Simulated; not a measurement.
# Ba2O6NaOs, a composed functional: a self-consistent calculation at fixed positions

Program: an electronic-structure code (development build), plane waves with its own PAW datasets. The cell is strained, with displaced atoms. It was generated, and needn't be a real material.

## Input

Lengths are in Å, energies in eV and positions fractional. Keys for the starting density, mixing and convergence are left out.

```yaml
crystal:
  lattice:
    - [0.050365, 4.132926, 4.060077]
    - [4.069598, 0.057669, 4.052772]
    - [4.101339, 4.157362, 0.025928]
  atoms:
    - { symbol: Ba, position: [0.183219, 0.309756, 0.240498] }
    - { symbol: Ba, position: [0.751387, 0.753363, 0.714364] }
    - { symbol: O, position: [0.800721, 0.246289, 0.210031] }
    - { symbol: O, position: [0.218393, 0.792431, 0.188349] }
    - { symbol: O, position: [0.236942, 0.766212, 0.818183] }
    - { symbol: O, position: [0.792757, 0.244835, 0.722008] }
    - { symbol: O, position: [0.177268, 0.22608, 0.817018] }
    - { symbol: O, position: [0.809413, 0.750038, 0.248557] }
    - { symbol: Na, position: [0.46987, 0.504878, 0.494279] }
    - { symbol: Os, position: [0.980259, 0.966355, 0.019283] }
kpoints:
  mp_grid: { grid: [4, 4, 4], shift: [0.0, 0.5, 0.5] }
magnetization:
  spin_polarized: false
scf:
  occupations: { method: fermi_dirac }
  lower_state_search: "off"
hamiltonian:
  pseudopotentials: { kind: paw }
  xc: { exchange: r2scan, correlation: pbe }
basis:
  ecutwfc: 500
```

## Result

- Free energy: -28224.2046 eV per cell, -2822.4205 eV per atom (its zero depends on the PAW datasets)
- Energy extrapolated to zero smearing: -28224.1463 eV per cell
- Valence electrons: 81
- k-points at the start of the run: 32
- Spin: not polarised

Electrons near each atom are the smooth valence density's integral over a sphere (radii in Å: Ba 1.40, O 0.95, Na 1.40, Os 1.40). The spheres may overlap, only waves up to 11 Å⁻¹ are summed, and the values aren't ionic charges.

| Atom | Electrons |
|---|---|
| Ba 1 | 7.51 |
| Ba 2 | 7.40 |
| O 3 | 5.76 |
| O 4 | 5.99 |
| O 5 | 6.03 |
| O 6 | 5.71 |
| O 7 | 5.84 |
| O 8 | 6.18 |
| Na 9 | 8.55 |
| Os 10 | 18.01 |

Long-wave Fourier components of the smooth valence density, as the integral over the cell of the density times exp(-iG·r), in electrons:

| h k l | d, Å | Re | Im |
|---|---|---|---|
| 1 1 1 | 4.754 | 11.9 | 0.39 |
| 0 0 1 | 4.714 | 10.2 | -2.22 |
| 1 0 0 | 4.677 | 15.9 | 0.36 |
| 0 1 0 | 4.666 | 4.95 | 2.55 |
| 1 0 1 | 4.116 | 19.0 | -8.22 |
| 0 1 1 | 4.060 | 19.2 | 3.23 |
| 1 1 0 | 4.043 | 18.7 | 0.45 |
| 1 1 2 | 2.920 | 14.5 | 0.65 |
| 2 1 1 | 2.896 | 13.4 | 3.87 |
| 0 1 -1 | 2.873 | 12.8 | 1.61 |
| 1 2 1 | 2.871 | 12.5 | 6.88 |
| 1 -1 0 | 2.862 | 11.7 | 2.69 |
| 1 0 -1 | 2.858 | 14.4 | -0.88 |
| 2 1 2 | 2.495 | 3.84 | -4.32 |

This state isn't known to be the ground state.
